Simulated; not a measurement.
# Cu2Bi2Ba2, r2SCAN: a self-consistent calculation at fixed positions

Program: an electronic-structure code (development build), plane waves with its own PAW datasets. The cell is a crystal's, with a point defect. It was generated, and needn't be a real material.

## Input

Lengths are in Å, energies in eV and positions fractional. Keys for the starting density, mixing and convergence are left out.

```yaml
crystal:
  lattice:
    - [5.008747, 0.186508, -0.032432]
    - [-2.342852, 4.093412, -0.086811]
    - [-0.064768, -0.237577, 9.71747]
  atoms:
    - { symbol: Cu, position: [0.350579, 0.678816, 0.778772] }
    - { symbol: Cu, position: [0.649669, 0.342837, 0.23891] }
    - { symbol: Bi, position: [0.355312, 0.682242, 0.266746] }
    - { symbol: Ba, position: [0.666791, 0.333628, 0.738479] }
    - { symbol: Ba, position: [0.026636, 0.023059, 0.000883] }
    - { symbol: Bi, position: [0.009894, 0.992548, 0.492529] }
kpoints:
  mp_grid: { grid: [4, 4, 2], shift: [0.5, 0.0, 0.5] }
magnetization:
  spin_polarized: false
scf:
  occupations: { method: cold, width: 0.2151 }
  lower_state_search: "off"
hamiltonian:
  pseudopotentials: { kind: paw }
  xc: r2scan
basis:
  ecutwfc: 500
```

## Result

- Free energy: -50012.4333 eV per cell, -8335.4056 eV per atom (its zero depends on the PAW datasets)
- Energy extrapolated to zero smearing: -50012.4290 eV per cell
- Valence electrons: 88
- k-points at the start of the run: 16
- Spin: not polarised

Electrons near each atom are the smooth valence density's integral over a sphere (radii in Å: Cu 1.40, Bi 1.40, Ba 1.40). The spheres may overlap, only waves up to 11 Å⁻¹ are summed, and the values aren't ionic charges.

| Atom | Electrons |
|---|---|
| Cu 1 | 18.40 |
| Cu 2 | 18.25 |
| Bi 3 | 12.81 |
| Ba 4 | 7.45 |
| Ba 5 | 7.35 |
| Bi 6 | 12.73 |

Long-wave Fourier components of the smooth valence density, as the integral over the cell of the density times exp(-iG·r), in electrons:

| h k l | d, Å | Re | Im |
|---|---|---|---|
| 0 0 1 | 9.708 | -2.73 | -6.09 |
| 0 0 2 | 4.854 | -32.6 | 6.03 |
| 1 0 0 | 4.438 | -12.8 | -5.37 |
| 0 1 0 | 4.174 | -7.40 | 5.83 |
| 1 -1 0 | 4.152 | -5.29 | 2.58 |
| 1 0 -1 | 4.090 | -20.2 | -4.52 |
| 1 0 1 | 3.984 | 6.79 | 2.11 |
| 0 1 -1 | 3.904 | 8.05 | -3.24 |
| 1 -1 1 | 3.839 | -22.1 | 1.70 |
| 1 -1 -1 | 3.797 | 10.0 | 2.06 |
| 0 1 1 | 3.769 | -20.8 | 3.05 |
| 1 0 -2 | 3.334 | 29.1 | 3.40 |
| 0 1 -2 | 3.243 | 40.8 | -3.78 |
| 0 0 3 | 3.236 | -12.2 | 4.74 |

This state isn't known to be the ground state.
